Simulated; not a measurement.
# F4Ni2, PBE +U: a self-consistent calculation at fixed positions

Program: an electronic-structure code (development build), plane waves with its own PAW datasets. The cell is a known structure type with other elements put in, at an estimated volume. It was generated, and needn't be a real material.

## Input

Lengths are in Å, energies in eV and positions fractional. Keys for the starting density, mixing and convergence are left out.

```yaml
crystal:
  lattice:
    - [0.0, 2.524659, 2.524659]
    - [5.049318, 0.0, 5.049318]
    - [2.524659, 2.524659, 0.0]
  atoms:
    - { symbol: F, position: [0.25, 0.125, 0.25], spin: 0.0 }
    - { symbol: F, position: [0.25, 0.625, 0.25], spin: 0.0 }
    - { symbol: F, position: [0.75, 0.375, 0.75], spin: 0.0 }
    - { symbol: F, position: [0.75, 0.875, 0.75], spin: 0.0 }
    - { symbol: Ni, position: [0.0, 0.0, 0.0], spin: 2.0 }
    - { symbol: Ni, position: [0.0, 0.5, 0.0], spin: -2.0 }
kpoints:
  mp_grid: { grid: [6, 3, 6], shift: [0.0, 0.0, 0.0] }
magnetization:
  spin_polarized: true
scf:
  occupations: { method: fermi_dirac }
hamiltonian:
  pseudopotentials: { kind: paw }
  xc: pbe
  hubbard:
    projectors: all-electron-atomic
    sites: [{ species: Ni, l: d, u_eff: 2.54 }]
basis:
  ecutwfc: 420
```

## Result

- Free energy: -14909.2390 eV per cell, -2484.8732 eV per atom (its zero depends on the PAW datasets)
- Energy extrapolated to zero smearing: -14909.2389 eV per cell
- Valence electrons: 64
- k-points at the start of the run: 56 (the crystal's symmetry wasn't imposed)
- Spin: collinear
- Total spin moment of the cell: about 0.0 μB

Electrons near each atom are the smooth valence density's integral over a sphere (radii in Å: F 0.96, Ni 1.38). The spheres may overlap, only waves up to 11 Å⁻¹ are summed, and the values aren't ionic charges. The spin moments are the program's own, from other spheres that don't overlap.

| Atom | Electrons | Spin moment, μB |
|---|---|---|
| F 1 | 6.71 | 0.03 |
| F 2 | 6.71 | -0.03 |
| F 3 | 6.71 | -0.03 |
| F 4 | 6.71 | 0.03 |
| Ni 5 | 16.98 | 1.76 |
| Ni 6 | 16.98 | -1.76 |

Long-wave Fourier components of the smooth valence density, as its integral over the cell times exp(-iG·r), in electrons:

| h k l | d, Å | Re | Im |
|---|---|---|---|
| 0 0 1 | 2.915 | 26.4 | 0.00 |
| 0 2 0 | 2.915 | 26.4 | 0.00 |
| 1 0 0 | 2.915 | 26.4 | 0.00 |
| 1 2 1 | 2.915 | 26.4 | 0.00 |
| 0 2 1 | 2.525 | 4.83 | 0.00 |
| 1 0 1 | 2.525 | 4.83 | 0.00 |
| 1 2 0 | 2.525 | 4.83 | 0.00 |
| 1 3 1 | 2.317 | -0.04 | 0.00 |
| 1 -1 0 | 2.317 | 0.04 | 0.00 |
| 1 3 0 | 1.944 | -0.03 | 0.00 |
| 1 -1 1 | 1.944 | 0.03 | 0.00 |
| 0 2 -1 | 1.785 | 33.0 | 0.00 |
| 1 0 -1 | 1.785 | 32.9 | 0.00 |
| 1 2 2 | 1.785 | 32.9 | 0.00 |

This state isn't known to be the ground state.
